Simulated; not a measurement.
# FeO3La, PBE: a self-consistent calculation at fixed positions

Program: an electronic-structure code (development build), plane waves with its own PAW datasets. The cell matches entry 1542144 of the Crystallography Open Database, at 0.990 times its volume per atom.

## Input

Lengths are in Å, energies in eV and positions fractional. Keys for the starting density, mixing and convergence are left out.

```yaml
crystal:
  lattice:
    - [3.876754, 0.0, 0.0]
    - [0.0, 3.876754, 0.0]
    - [0.0, 0.0, 3.876754]
  atoms:
    - { symbol: Fe, position: [0.5, 0.5, 0.5] }
    - { symbol: O, position: [0.5, 0.5, 0.0] }
    - { symbol: O, position: [0.0, 0.5, 0.5] }
    - { symbol: O, position: [0.5, 0.0, 0.5] }
    - { symbol: La, position: [0.0, 0.0, 0.0] }
kpoints:
  mp_grid: { grid: [5, 5, 5], shift: [0.5, 0.5, 0.5] }
magnetization:
  spin_polarized: false
scf:
  occupations: { method: fermi_dirac, width: 0.0463 }
  lower_state_search: "off"
hamiltonian:
  pseudopotentials: { kind: paw }
  xc: pbe
basis:
  ecutwfc: 420
```

## Result

- Free energy: -12436.6003 eV per cell, -2487.3201 eV per atom (its zero depends on the PAW datasets)
- Energy extrapolated to zero smearing: -12436.5760 eV per cell
- Valence electrons: 45
- k-points at the start of the run: 10
- Spin: not polarised

Electrons near each atom are the smooth valence density's integral over a sphere (radii in Å: Fe 1.40, O 0.95, La 1.40). The spheres may overlap, only waves up to 11 Å⁻¹ are summed, and the values aren't ionic charges.

| Atom | Electrons |
|---|---|
| Fe 1 | 16.76 |
| O 2 | 5.68 |
| O 3 | 5.68 |
| O 4 | 5.68 |
| La 5 | 8.10 |

Long-wave Fourier components of the smooth valence density, as the integral over the cell of the density times exp(-iG·r), in electrons:

| h k l | d, Å | Re | Im |
|---|---|---|---|
| 0 0 1 | 3.877 | -12.1 | 0.00 |
| 0 1 0 | 3.877 | -12.1 | 0.00 |
| 1 0 0 | 3.877 | -12.1 | 0.00 |
| 0 1 1 | 2.741 | 9.90 | 0.00 |
| 0 1 -1 | 2.741 | 9.90 | 0.00 |
| 1 0 1 | 2.741 | 9.90 | 0.00 |
| 1 0 -1 | 2.741 | 9.90 | 0.00 |
| 1 1 0 | 2.741 | 9.90 | 0.00 |
| 1 -1 0 | 2.741 | 9.90 | 0.00 |
| 1 1 1 | 2.238 | 3.26 | 0.00 |
| 1 1 -1 | 2.238 | 3.26 | 0.00 |
| 1 -1 1 | 2.238 | 3.26 | 0.00 |
| 1 -1 -1 | 2.238 | 3.26 | 0.00 |
| 0 0 2 | 1.938 | 17.9 | 0.00 |

This state isn't known to be the ground state. Spin polarisation was switched off, and a magnetic state may lie much lower.
